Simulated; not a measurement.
# Lu6Ru2Fe, PBE: a self-consistent calculation at fixed positions

Program: an electronic-structure code (development build), plane waves with its own PAW datasets. The cell is a known structure type with other elements put in, then strained and with its atoms displaced. It was generated, and needn't be a real material.

## Input

Lengths are in Å, energies in eV and positions fractional. Keys for the starting density, mixing and convergence are left out.

```yaml
crystal:
  lattice:
    - [7.817148, 0.019391, -0.035079]
    - [-3.891781, 6.674153, 0.068148]
    - [-0.018069, 0.030101, 4.000988]
  atoms:
    - { symbol: Lu, position: [0.61438, 0.012801, 0.493738] }
    - { symbol: Lu, position: [0.412944, 0.426013, 0.484688] }
    - { symbol: Lu, position: [0.00454, 0.628306, 0.520583] }
    - { symbol: Ru, position: [0.312788, 0.657464, 0.961182] }
    - { symbol: Ru, position: [0.689367, 0.337655, 0.956672] }
    - { symbol: Lu, position: [0.230795, 0.006562, 0.006306] }
    - { symbol: Lu, position: [0.797562, 0.769833, 0.011459] }
    - { symbol: Lu, position: [0.010758, 0.269081, 0.996715] }
    - { symbol: Fe, position: [0.991481, 0.992003, 0.542354] }
kpoints:
  mp_grid: { grid: [3, 3, 5], shift: [0.5, 0.0, 0.0] }
magnetization:
  spin_polarized: false
scf:
  occupations: { method: fermi_dirac }
  lower_state_search: "off"
hamiltonian:
  pseudopotentials: { kind: paw }
  xc: pbe
basis:
  ecutwfc: 420
```

## Result

- Free energy: -104633.1930 eV per cell, -11625.9103 eV per atom (its zero depends on the PAW datasets)
- Energy extrapolated to zero smearing: -104633.0975 eV per cell
- Valence electrons: 198
- k-points at the start of the run: 23
- Spin: not polarised

Electrons near each atom are the smooth valence density's integral over a sphere (radii in Å: Lu 1.40, Ru 1.40, Fe 1.40). The spheres may overlap, only waves up to 11 Å⁻¹ are summed, and the values aren't ionic charges.

| Atom | Electrons |
|---|---|
| Lu 1 | 22.79 |
| Lu 2 | 22.78 |
| Lu 3 | 22.96 |
| Ru 4 | 15.02 |
| Ru 5 | 15.02 |
| Lu 6 | 23.04 |
| Lu 7 | 23.15 |
| Lu 8 | 23.03 |
| Fe 9 | 15.95 |

Long-wave Fourier components of the smooth valence density, as its integral over the cell times exp(-iG·r), in electrons:

| h k l | d, Å | Re | Im |
|---|---|---|---|
| 1 0 0 | 6.763 | 22.5 | 1.00 |
| 1 -1 0 | 6.733 | 11.3 | -3.84 |
| 0 1 0 | 6.683 | 8.88 | 3.99 |
| 0 0 1 | 4.000 | 10.8 | 7.81 |
| 2 -1 0 | 3.908 | 0.62 | -12.4 |
| 1 1 0 | 3.879 | 0.01 | 16.0 |
| 1 -2 0 | 3.862 | -14.5 | -6.45 |
| 1 -1 -1 | 3.463 | 4.56 | 2.01 |
| 0 1 1 | 3.456 | 5.27 | -6.52 |
| 1 0 -1 | 3.443 | 17.8 | -10.2 |
| 1 0 1 | 3.443 | 17.2 | 0.83 |
| 1 -1 1 | 3.416 | 6.72 | -6.52 |
| 0 1 -1 | 3.410 | 6.81 | -3.62 |
| 2 0 0 | 3.381 | 11.2 | 2.05 |

This state isn't known to be the ground state.
